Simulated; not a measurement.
# Ga4Zr2, PBE: a self-consistent calculation at fixed positions

Program: an electronic-structure code (development build), plane waves with its own PAW datasets. The cell is strained, with displaced atoms. It was generated, and needn't be a real material.

## Input

Lengths are in Å, energies in eV and positions fractional. Keys for the starting density, mixing and convergence are left out.

```yaml
crystal:
  lattice:
    - [0.004842, 3.994229, 0.007894]
    - [6.372882, -1.989298, 0.006093]
    - [-0.006421, -0.008149, -4.109248]
  atoms:
    - { symbol: Ga, position: [0.085918, 0.060482, 0.032836] }
    - { symbol: Ga, position: [0.198365, 0.34971, 0.52015] }
    - { symbol: Ga, position: [0.716261, 0.572378, 0.50264] }
    - { symbol: Ga, position: [0.507212, 0.01247, 0.478047] }
    - { symbol: Zr, position: [0.373079, 0.723009, 0.937138] }
    - { symbol: Zr, position: [0.701946, 0.366897, 0.021089] }
kpoints:
  mp_grid: { grid: [5, 3, 5], shift: [0.0, 0.5, 0.5] }
magnetization:
  spin_polarized: false
scf:
  occupations: { method: gaussian, width: 0.0154 }
  lower_state_search: "off"
hamiltonian:
  pseudopotentials: { kind: paw }
  xc: pbe
basis:
  ecutwfc: 420
```

## Result

- Free energy: -23500.0583 eV per cell, -3916.6764 eV per atom (its zero depends on the PAW datasets)
- Energy extrapolated to zero smearing: -23500.0580 eV per cell
- Valence electrons: 76
- k-points at the start of the run: 38
- Spin: not polarised

Electrons near each atom are the smooth valence density's integral over a sphere (radii in Å: Ga 1.40, Zr 1.40). The spheres may overlap, only waves up to 11 Å⁻¹ are summed, and the values aren't ionic charges.

| Atom | Electrons |
|---|---|
| Ga 1 | 12.17 |
| Ga 2 | 12.48 |
| Ga 3 | 12.73 |
| Ga 4 | 12.13 |
| Zr 5 | 10.12 |
| Zr 6 | 10.39 |

Long-wave Fourier components of the smooth valence density, as its integral over the cell times exp(-iG·r), in electrons:

| h k l | d, Å | Re | Im |
|---|---|---|---|
| 0 1 0 | 6.375 | -3.27 | -7.20 |
| 0 0 1 | 4.109 | -5.66 | -0.06 |
| 1 0 0 | 3.814 | -7.88 | -2.55 |
| 1 -1 0 | 3.809 | 3.90 | -2.16 |
| 0 1 -1 | 3.459 | 11.3 | 5.78 |
| 0 1 1 | 3.449 | 4.78 | -1.96 |
| 0 2 0 | 3.188 | 12.4 | -2.14 |
| 1 1 0 | 2.914 | -4.28 | -17.7 |
| 1 -2 0 | 2.907 | -6.55 | 8.44 |
| 1 0 -1 | 2.802 | 7.76 | -2.25 |
| 1 -1 -1 | 2.797 | 4.45 | -1.23 |
| 1 -1 1 | 2.789 | -2.48 | -2.60 |
| 1 0 1 | 2.789 | 12.2 | -4.80 |
| 0 2 -1 | 2.522 | -8.20 | 1.74 |

This state isn't known to be the ground state.
